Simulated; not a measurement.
# LaO, PBE0: a self-consistent calculation at fixed positions

Program: an electronic-structure code (development build), plane waves with its own PAW datasets. The cell is a known structure type with other elements put in, then strained and with its atoms displaced. It was generated, and needn't be a real material.

## Input

Lengths are in Å, energies in eV and positions fractional. Keys for the starting density, mixing and convergence are left out.

```yaml
crystal:
  lattice:
    - [0.01266, 2.564099, 2.655136]
    - [2.562533, 0.043487, 2.624309]
    - [2.638067, 2.608806, -0.032047]
  atoms:
    - { symbol: La, position: [0.046589, 0.995326, 0.001573] }
    - { symbol: O, position: [0.476442, 0.536282, 0.514478] }
kpoints:
  mp_grid: { grid: [4, 4, 4], shift: [0, 0, 0] }
magnetization:
  spin_polarized: false
scf:
  occupations: { method: fermi_dirac }
hamiltonian:
  pseudopotentials: { kind: paw }
  xc: pbe0
basis:
  ecutwfc: 420
```

## Result

The hybrid ran on the mesh above. Its free energy and density were then corrected to a 6×6×6 mesh, by adding the change that a PBE run showed between the two meshes.

- Free energy: -6823.6887 eV per cell, -3411.8443 eV per atom (its zero depends on the PAW datasets)
- Valence electrons: 17
- k-points at the start of the run: 36
- Spin: not polarised

Electrons near each atom are the smooth valence density's integral over a sphere (radii in Å: La 1.40, O 0.95). The spheres may overlap, only waves up to 11 Å⁻¹ are summed, and the values aren't ionic charges.

| Atom | Electrons |
|---|---|
| La 1 | 8.29 |
| O 2 | 5.67 |

Long-wave Fourier components of the smooth valence density, as its integral over the cell times exp(-iG·r), in electrons:

| h k l | d, Å | Re | Im |
|---|---|---|---|
| 0 0 1 | 3.066 | -0.42 | 0.38 |
| 1 1 1 | 3.017 | -0.59 | -0.32 |
| 1 0 0 | 2.994 | -0.66 | -1.82 |
| 0 1 0 | 2.949 | -0.49 | 1.13 |
| 1 1 0 | 2.655 | 7.21 | -1.15 |
| 0 1 1 | 2.592 | 6.87 | -1.23 |
| 1 0 1 | 2.564 | 6.82 | -0.63 |
| 1 0 -1 | 1.877 | 3.67 | 0.37 |
| 1 1 2 | 1.855 | 3.53 | -0.96 |
| 2 1 1 | 1.844 | 3.46 | -0.56 |
| 0 1 -1 | 1.844 | 3.58 | -0.33 |
| 1 2 1 | 1.833 | 3.31 | -1.25 |
| 1 -1 0 | 1.792 | 3.11 | 0.69 |
| 1 1 -1 | 1.608 | -1.71 | -0.11 |

This state isn't known to be the ground state.
